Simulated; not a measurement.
# CrS2Li, r2SCAN: a self-consistent calculation at fixed positions

Program: an electronic-structure code (development build), plane waves with its own PAW datasets. The cell is a known structure type with other elements put in, at an estimated volume. It was generated, and needn't be a real material.

## Input

Lengths are in Å, energies in eV and positions fractional. Keys for the starting density, mixing and convergence are left out.

```yaml
crystal:
  lattice:
    - [1.7321833, 3.00022822, 0.0]
    - [-1.7321833, 3.00022822, 0.0]
    - [0.0, 0.0, 6.19750118]
  atoms:
    - { symbol: Cr, position: [0.0, 0.0, 0.0] }
    - { symbol: S, position: [0.33333, 0.33334, 0.238] }
    - { symbol: S, position: [0.66667, 0.66666, 0.762] }
    - { symbol: Li, position: [0.0, 0.0, 0.5] }
kpoints:
  mp_grid: { grid: [6, 6, 3], shift: [0.0, 0.0, 0.5] }
magnetization:
  spin_polarized: false
scf:
  occupations: { method: fermi_dirac }
  lower_state_search: "off"
hamiltonian:
  pseudopotentials: { kind: paw }
  xc: r2scan
basis:
  ecutwfc: 500
```

## Result

- Free energy: -5402.4209 eV per cell, -1350.6052 eV per atom (its zero depends on the PAW datasets)
- Energy extrapolated to zero smearing: -5402.3264 eV per cell
- Valence electrons: 29
- k-points at the start of the run: 17
- Spin: not polarised

Electrons near each atom are the smooth valence density's integral over a sphere (radii in Å: Cr 1.40, S 1.32, Li 1.40). The spheres may overlap, only waves up to 11 Å⁻¹ are summed, and the values aren't ionic charges.

| Atom | Electrons |
|---|---|
| Cr 1 | 13.18 |
| S 2 | 5.39 |
| S 3 | 5.39 |
| Li 4 | 2.77 |

Long-wave Fourier components of the smooth valence density, as its integral over the cell times exp(-iG·r), in electrons:

| h k l | d, Å | Re | Im |
|---|---|---|---|
| 0 0 1 | 6.197 | 10.7 | 0.00 |
| 0 0 2 | 3.099 | 5.79 | 0.00 |
| 0 1 0 | 3.000 | 8.53 | 0.00 |
| 1 0 0 | 3.000 | 8.53 | 0.00 |
| 1 1 0 | 3.000 | 8.53 | 0.00 |
| 0 1 1 | 2.700 | 3.05 | 0.00 |
| 0 1 -1 | 2.700 | 10.4 | 0.00 |
| 1 0 1 | 2.700 | 3.05 | 0.00 |
| 1 0 -1 | 2.700 | 10.4 | 0.00 |
| 1 1 1 | 2.700 | 10.4 | 0.00 |
| 1 1 -1 | 2.700 | 3.05 | 0.00 |
| 0 1 2 | 2.155 | 9.43 | 0.00 |
| 0 1 -2 | 2.155 | 9.94 | 0.00 |
| 1 0 2 | 2.155 | 9.43 | 0.00 |

This state isn't known to be the ground state.
